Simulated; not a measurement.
# Ir3PrB2, PBE: a self-consistent calculation at fixed positions

Program: an electronic-structure code (development build), plane waves with its own PAW datasets. The cell matches entry 1510724 of the Crystallography Open Database, at 1.023 times its volume per atom.

## Input

Lengths are in Å, energies in eV and positions fractional. Keys for the starting density, mixing and convergence are left out.

```yaml
crystal:
  lattice:
    - [2.776463, 4.808972, 0.0]
    - [-2.776463, 4.808972, 0.0]
    - [0.0, 0.0, 3.126991]
  atoms:
    - { symbol: Ir, position: [0.5, 0.5, 0.5] }
    - { symbol: Ir, position: [0.5, 0.0, 0.5] }
    - { symbol: Ir, position: [0.0, 0.5, 0.5] }
    - { symbol: Pr, position: [0.0, 0.0, 0.0] }
    - { symbol: B, position: [0.3333, 0.3334, 0.0] }
    - { symbol: B, position: [0.6666, 0.6667, 0.0] }
kpoints:
  mp_grid: { grid: [4, 4, 6], shift: [0.0, 0.0, 0.5] }
magnetization:
  spin_polarized: false
scf:
  occupations: { method: fermi_dirac }
  lower_state_search: "off"
hamiltonian:
  pseudopotentials: { kind: paw }
  xc: pbe
basis:
  ecutwfc: 420
```

## Result

- Free energy: -43055.8748 eV per cell, -7175.9791 eV per atom (its zero depends on the PAW datasets)
- Energy extrapolated to zero smearing: -43055.6673 eV per cell
- Valence electrons: 70
- k-points at the start of the run: 21
- Spin: not polarised

Electrons near each atom are the smooth valence density's integral over a sphere (radii in Å: Ir 1.40, Pr 1.40, B 1.15). The spheres may overlap, only waves up to 11 Å⁻¹ are summed, and the values aren't ionic charges.

| Atom | Electrons |
|---|---|
| Ir 1 | 16.24 |
| Ir 2 | 16.24 |
| Ir 3 | 16.24 |
| Pr 4 | 10.51 |
| B 5 | 3.09 |
| B 6 | 3.09 |

Long-wave Fourier components of the smooth valence density, as the integral over the cell of the density times exp(-iG·r), in electrons:

| h k l | d, Å | Re | Im |
|---|---|---|---|
| 0 1 0 | 4.809 | -6.75 | 0.00 |
| 1 0 0 | 4.809 | -6.75 | 0.00 |
| 1 1 0 | 4.809 | -6.75 | 0.00 |
| 0 0 1 | 3.127 | -22.2 | 0.00 |
| 1 -1 0 | 2.776 | -2.05 | 0.00 |
| 1 2 0 | 2.776 | -2.05 | 0.00 |
| 2 1 0 | 2.776 | -2.05 | 0.00 |
| 0 1 1 | 2.622 | 11.9 | 0.00 |
| 0 1 -1 | 2.622 | 11.9 | 0.00 |
| 1 0 1 | 2.622 | 11.9 | 0.00 |
| 1 0 -1 | 2.622 | 11.9 | 0.00 |
| 1 1 1 | 2.622 | 11.9 | 0.00 |
| 1 1 -1 | 2.622 | 11.9 | 0.00 |
| 0 2 0 | 2.405 | 25.7 | 0.00 |

This state isn't known to be the ground state. Spin polarisation was switched off, and a magnetic state may lie much lower.
